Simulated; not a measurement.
# Mg2W2O8, PBE: a self-consistent calculation at fixed positions

Program: an electronic-structure code (development build), plane waves with its own PAW datasets. The cell is disordered. It was generated, and needn't be a real material.

## Input

Lengths are in Å, energies in eV and positions fractional. Keys for the starting density, mixing and convergence are left out.

```yaml
crystal:
  lattice:
    - [4.806455, -0.190564, 1.106801]
    - [-1.639952, 4.950063, -1.393382]
    - [-0.043945, 0.58229, 6.046962]
  atoms:
    - { symbol: Mg, position: [0.511414, 0.662, 0.5908] }
    - { symbol: Mg, position: [0.410167, 0.84148, 0.216871] }
    - { symbol: W, position: [0.292946, 0.135978, 0.812531] }
    - { symbol: W, position: [0.805829, 0.456248, 0.157453] }
    - { symbol: O, position: [0.773155, 0.509469, 0.772942] }
    - { symbol: O, position: [0.228911, 0.381396, 0.246354] }
    - { symbol: O, position: [0.358923, 0.225284, 0.419354] }
    - { symbol: O, position: [0.80689, 0.813541, 0.954337] }
    - { symbol: O, position: [0.981461, 0.902777, 0.409265] }
    - { symbol: O, position: [0.068434, 0.699464, 0.569135] }
    - { symbol: O, position: [0.92067, 0.064566, 0.198327] }
    - { symbol: O, position: [0.820835, 0.189965, 0.720763] }
kpoints:
  mp_grid: { grid: [4, 4, 3], shift: [0.0, 0.0, 0.5] }
magnetization:
  spin_polarized: false
scf:
  occupations: { method: fermi_dirac }
  lower_state_search: "off"
hamiltonian:
  pseudopotentials: { kind: paw }
  xc: pbe
basis:
  ecutwfc: 420
```

## Result

- Free energy: -29131.1687 eV per cell, -2427.5974 eV per atom (its zero depends on the PAW datasets)
- Energy extrapolated to zero smearing: -29131.0543 eV per cell
- Valence electrons: 96
- k-points at the start of the run: 26
- Spin: not polarised

Electrons near each atom are the smooth valence density's integral over a sphere (radii in Å: Mg 1.40, W 1.40, O 0.95). The spheres may overlap, only waves up to 11 Å⁻¹ are summed, and the values aren't ionic charges.

| Atom | Electrons |
|---|---|
| Mg 1 | 8.91 |
| Mg 2 | 9.00 |
| W 3 | 11.73 |
| W 4 | 11.79 |
| O 5 | 5.44 |
| O 6 | 5.43 |
| O 7 | 5.48 |
| O 8 | 5.48 |
| O 9 | 5.41 |
| O 10 | 5.46 |
| O 11 | 5.45 |
| O 12 | 5.38 |

Long-wave Fourier components of the smooth valence density, as its integral over the cell times exp(-iG·r), in electrons:

| h k l | d, Å | Re | Im |
|---|---|---|---|
| 0 0 1 | 5.910 | -2.44 | -4.47 |
| 0 1 0 | 4.950 | 0.16 | 0.71 |
| 1 0 0 | 4.487 | 2.28 | 2.31 |
| 1 -1 0 | 4.173 | 8.64 | -8.74 |
| 0 1 -1 | 3.983 | -0.82 | -6.35 |
| 1 0 1 | 3.891 | 0.18 | 6.47 |
| 1 -1 1 | 3.852 | 4.44 | 2.04 |
| 0 1 1 | 3.632 | 3.30 | -5.82 |
| 1 0 -1 | 3.323 | 6.67 | 11.7 |
| 1 -1 -1 | 3.091 | -10.2 | -6.22 |
| 0 0 2 | 2.955 | -16.5 | -7.21 |
| 1 1 0 | 2.845 | -2.27 | -11.7 |
| 1 -1 2 | 2.725 | 20.8 | 10.5 |
| 1 0 2 | 2.676 | 9.83 | 3.36 |

This state isn't known to be the ground state.
